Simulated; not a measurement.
# Os4S8Se, a composed functional: a self-consistent calculation at fixed positions

Program: an electronic-structure code (development build), plane waves with its own PAW datasets. The cell is a crystal's, with a point defect. It was generated, and needn't be a real material.

## Input

Lengths are in Å, energies in eV and positions fractional. Keys for the starting density, mixing and convergence are left out.

```yaml
crystal:
  lattice:
    - [5.897091, 0.006405, 0.013466]
    - [0.006405, 6.053358, 0.022294]
    - [0.013466, 0.022294, 5.900099]
  atoms:
    - { symbol: Os, position: [0.003564, 0.984193, 0.000815] }
    - { symbol: Os, position: [0.485038, 0.993155, 0.514435] }
    - { symbol: Os, position: [0.522332, 0.499647, 0.013369] }
    - { symbol: Os, position: [0.996256, 0.511361, 0.51488] }
    - { symbol: S, position: [0.393086, 0.392112, 0.386971] }
    - { symbol: S, position: [0.119798, 0.607219, 0.876804] }
    - { symbol: S, position: [0.889978, 0.123553, 0.625725] }
    - { symbol: S, position: [0.583622, 0.887464, 0.119223] }
    - { symbol: S, position: [0.594554, 0.617622, 0.608063] }
    - { symbol: S, position: [0.861998, 0.394949, 0.143736] }
    - { symbol: S, position: [0.134581, 0.86767, 0.388264] }
    - { symbol: S, position: [0.38918, 0.10428, 0.888313] }
    - { symbol: Se, position: [0.260507, 0.213626, 0.162457] }
kpoints:
  mp_grid: { grid: [3, 3, 3], shift: [0.5, 0.0, 0.5] }
magnetization:
  spin_polarized: false
scf:
  occupations: { method: fermi_dirac }
  lower_state_search: "off"
hamiltonian:
  pseudopotentials: { kind: paw }
  xc: { exchange: r2scan, correlation: pbe }
basis:
  ecutwfc: 500
```

## Result

- Free energy: -58298.7853 eV per cell, -4484.5219 eV per atom (its zero depends on the PAW datasets)
- Energy extrapolated to zero smearing: -58298.6977 eV per cell
- Valence electrons: 128
- k-points at the start of the run: 14
- Spin: not polarised

Electrons near each atom are the smooth valence density's integral over a sphere (radii in Å: Os 1.40, S 1.32, Se 1.40). The spheres may overlap, only waves up to 11 Å⁻¹ are summed, and the values aren't ionic charges.

| Atom | Electrons |
|---|---|
| Os 1 | 14.90 |
| Os 2 | 14.92 |
| Os 3 | 15.02 |
| Os 4 | 14.86 |
| S 5 | 6.16 |
| S 6 | 5.45 |
| S 7 | 5.36 |
| S 8 | 5.50 |
| S 9 | 5.51 |
| S 10 | 5.58 |
| S 11 | 5.56 |
| S 12 | 6.14 |
| Se 13 | 16.79 |

Long-wave Fourier components of the smooth valence density, as its integral over the cell times exp(-iG·r), in electrons:

| h k l | d, Å | Re | Im |
|---|---|---|---|
| 0 1 0 | 6.053 | 2.42 | -10.3 |
| 0 0 1 | 5.900 | 6.58 | -11.1 |
| 1 0 0 | 5.897 | -2.69 | -14.5 |
| 0 1 1 | 4.241 | -8.15 | -7.78 |
| 1 1 0 | 4.229 | -11.5 | -5.15 |
| 1 -1 0 | 4.220 | 9.91 | -8.61 |
| 0 1 -1 | 4.209 | 12.9 | -6.03 |
| 1 0 1 | 4.180 | -10.8 | -1.90 |
| 1 0 -1 | 4.161 | 9.35 | -6.91 |
| 1 1 1 | 3.451 | 21.6 | 6.44 |
| 1 -1 -1 | 3.435 | 40.5 | 7.94 |
| 1 -1 1 | 3.429 | 32.2 | -15.0 |
| 1 1 -1 | 3.423 | 26.5 | -7.83 |
| 0 2 0 | 3.027 | 29.4 | -3.46 |

This state isn't known to be the ground state.
